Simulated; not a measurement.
# AsC4O2PH10, r2SCAN: a self-consistent calculation at fixed positions

Program: an electronic-structure code (development build), plane waves with its own PAW datasets. The system is an isolated atom, molecule or cluster in a periodic box.

## Input

Lengths are in Å, energies in eV and positions fractional. Keys for the starting density, mixing and convergence are left out.

```yaml
crystal:
  lattice:
    - [15.087569, 0.0, 0.0]
    - [0.0, 17.312305, 0.0]
    - [0.0, 0.0, 18.433799]
  atoms:
    - { symbol: As, position: [0.534770844, 0.353700412, 0.360434569] }
    - { symbol: C, position: [0.55470919, 0.466881732, 0.374112647] }
    - { symbol: O, position: [0.482376316, 0.518409743, 0.368927811] }
    - { symbol: C, position: [0.44549195, 0.522656118, 0.440834956] }
    - { symbol: C, position: [0.468309949, 0.562949182, 0.481755459] }
    - { symbol: P, position: [0.428961282, 0.57888984, 0.571101642] }
    - { symbol: C, position: [0.532585223, 0.594540861, 0.61447255] }
    - { symbol: O, position: [0.423391408, 0.480124568, 0.590856225] }
    - { symbol: H, position: [0.446884684, 0.3578517, 0.323692979] }
    - { symbol: H, position: [0.507108029, 0.344661863, 0.44163696] }
    - { symbol: H, position: [0.604516061, 0.483362472, 0.330229436] }
    - { symbol: H, position: [0.592216067, 0.484434017, 0.424751172] }
    - { symbol: H, position: [0.395483939, 0.471337693, 0.45648195] }
    - { symbol: H, position: [0.518882953, 0.611406592, 0.463695608] }
    - { symbol: H, position: [0.577421677, 0.560798553, 0.603692467] }
    - { symbol: H, position: [0.515328922, 0.593544279, 0.676307021] }
    - { symbol: H, position: [0.544778207, 0.655338137, 0.607458469] }
    - { symbol: H, position: [0.48586724, 0.459169568, 0.59148513] }
kpoints:
  mp_grid: { grid: [1, 1, 1], shift: [0.0, 0.0, 0.0] }
magnetization:
  spin_polarized: false
scf:
  occupations: { method: fermi_dirac }
  lower_state_search: "off"
hamiltonian:
  pseudopotentials: { kind: paw }
  xc: r2scan
basis:
  ecutwfc: 500
```

## Result

- Free energy: -7920.2557 eV per cell, -440.0142 eV per atom (its zero depends on the PAW datasets)
- Energy extrapolated to zero smearing: -7920.2557 eV per cell
- Valence electrons: 58
- k-points at the start of the run: 1
- Spin: not polarised

Electrons near each atom are the smooth valence density's integral over a sphere (radii in Å: As 1.40, C 1.06, O 0.95, P 1.39, H 0.66). The spheres may overlap, only waves up to 11 Å⁻¹ are summed, and the values aren't ionic charges.

| Atom | Electrons |
|---|---|
| As 1 | 14.47 |
| C 2 | 4.53 |
| O 3 | 5.95 |
| C 4 | 5.24 |
| C 5 | 5.17 |
| P 6 | 5.67 |
| C 7 | 4.75 |
| O 8 | 5.86 |
| H 9 | 0.72 |
| H 10 | 0.68 |
| H 11 | 0.83 |
| H 12 | 0.84 |
| H 13 | 0.75 |
| H 14 | 0.76 |
| H 15 | 1.13 |
| H 16 | 0.78 |
| H 17 | 0.89 |
| H 18 | 0.95 |

Long-wave Fourier components of the smooth valence density, as its integral over the cell times exp(-iG·r), in electrons:

| h k l | d, Å | Re | Im |
|---|---|---|---|
| 0 0 1 | 18.434 | -43.7 | -13.0 |
| 0 1 0 | 17.312 | -47.7 | -5.93 |
| 1 0 0 | 15.088 | -53.8 | -1.34 |
| 0 1 1 | 12.620 | 23.9 | 11.2 |
| 0 1 -1 | 12.620 | 49.2 | -6.52 |
| 1 0 1 | 11.675 | 44.5 | 15.0 |
| 1 0 -1 | 11.675 | 36.3 | -10.2 |
| 1 1 0 | 11.374 | 47.0 | 8.21 |
| 1 -1 0 | 11.374 | 41.3 | -3.31 |
| 1 1 1 | 9.680 | -26.9 | -16.6 |
| 1 1 -1 | 9.680 | -44.4 | 5.75 |
| 1 -1 1 | 9.680 | -46.9 | -6.87 |
| 1 -1 -1 | 9.680 | -16.5 | 5.52 |
| 0 0 2 | 9.217 | 11.1 | 14.9 |

This state isn't known to be the ground state.
